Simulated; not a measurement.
# Ge3Yb3Ag3, PBE: a self-consistent calculation at fixed positions

Program: an electronic-structure code (development build), plane waves with its own PAW datasets. The cell is disordered. It was generated, and needn't be a real material.

## Input

Lengths are in Å, energies in eV and positions fractional. Keys for the starting density, mixing and convergence are left out.

```yaml
crystal:
  lattice:
    - [6.137739, 0.175015, 0.235769]
    - [0.356556, 5.886807, -0.419607]
    - [0.987941, -0.577389, 5.277172]
  atoms:
    - { symbol: Ge, position: [0.09378, 0.92553, 0.739032] }
    - { symbol: Yb, position: [0.226925, 0.149199, 0.320269] }
    - { symbol: Yb, position: [0.600658, 0.214207, 0.841265] }
    - { symbol: Yb, position: [0.985725, 0.699614, 0.304842] }
    - { symbol: Ge, position: [0.995027, 0.296458, 0.978139] }
    - { symbol: Ge, position: [0.709096, 0.217042, 0.315797] }
    - { symbol: Ag, position: [0.502939, 0.81645, 0.503779] }
    - { symbol: Ag, position: [0.257947, 0.52351, 0.72816] }
    - { symbol: Ag, position: [0.531771, 0.73834, 0.987642] }
kpoints:
  mp_grid: { grid: [3, 3, 4], shift: [0.0, 0.0, 0.5] }
magnetization:
  spin_polarized: false
scf:
  occupations: { method: fermi_dirac }
  lower_state_search: "off"
hamiltonian:
  pseudopotentials: { kind: paw }
  xc: pbe
basis:
  ecutwfc: 420
```

## Result

- Free energy: -77041.5592 eV per cell, -8560.1732 eV per atom (its zero depends on the PAW datasets)
- Energy extrapolated to zero smearing: -77041.4096 eV per cell
- Valence electrons: 171
- k-points at the start of the run: 18
- Spin: not polarised

Electrons near each atom are the smooth valence density's integral over a sphere (radii in Å: Ge 1.40, Yb 1.40, Ag 1.40). The spheres may overlap, only waves up to 11 Å⁻¹ are summed, and the values aren't ionic charges.

| Atom | Electrons |
|---|---|
| Ge 1 | 13.24 |
| Yb 2 | 22.22 |
| Yb 3 | 22.21 |
| Yb 4 | 22.11 |
| Ge 5 | 13.41 |
| Ge 6 | 13.03 |
| Ag 7 | 18.26 |
| Ag 8 | 18.32 |
| Ag 9 | 18.13 |

Long-wave Fourier components of the smooth valence density, as its integral over the cell times exp(-iG·r), in electrons:

| h k l | d, Å | Re | Im |
|---|---|---|---|
| 1 0 0 | 5.950 | -7.54 | -14.2 |
| 0 1 0 | 5.785 | 9.73 | -1.47 |
| 0 0 1 | 5.176 | -0.60 | -0.18 |
| 1 0 1 | 4.460 | 2.03 | -7.46 |
| 1 1 0 | 4.437 | -0.55 | 0.61 |
| 0 1 -1 | 4.279 | -12.2 | -7.13 |
| 1 -1 0 | 3.908 | -14.2 | 3.50 |
| 1 -1 1 | 3.654 | -25.3 | 3.99 |
| 0 1 1 | 3.540 | -8.64 | -22.1 |
| 1 0 -1 | 3.517 | -8.89 | 34.4 |
| 1 1 1 | 3.422 | -6.65 | 21.5 |
| 1 1 -1 | 3.319 | 22.3 | -33.2 |
| 2 0 0 | 2.975 | 22.0 | -34.5 |
| 0 2 0 | 2.893 | -51.9 | -19.0 |

This state isn't known to be the ground state.
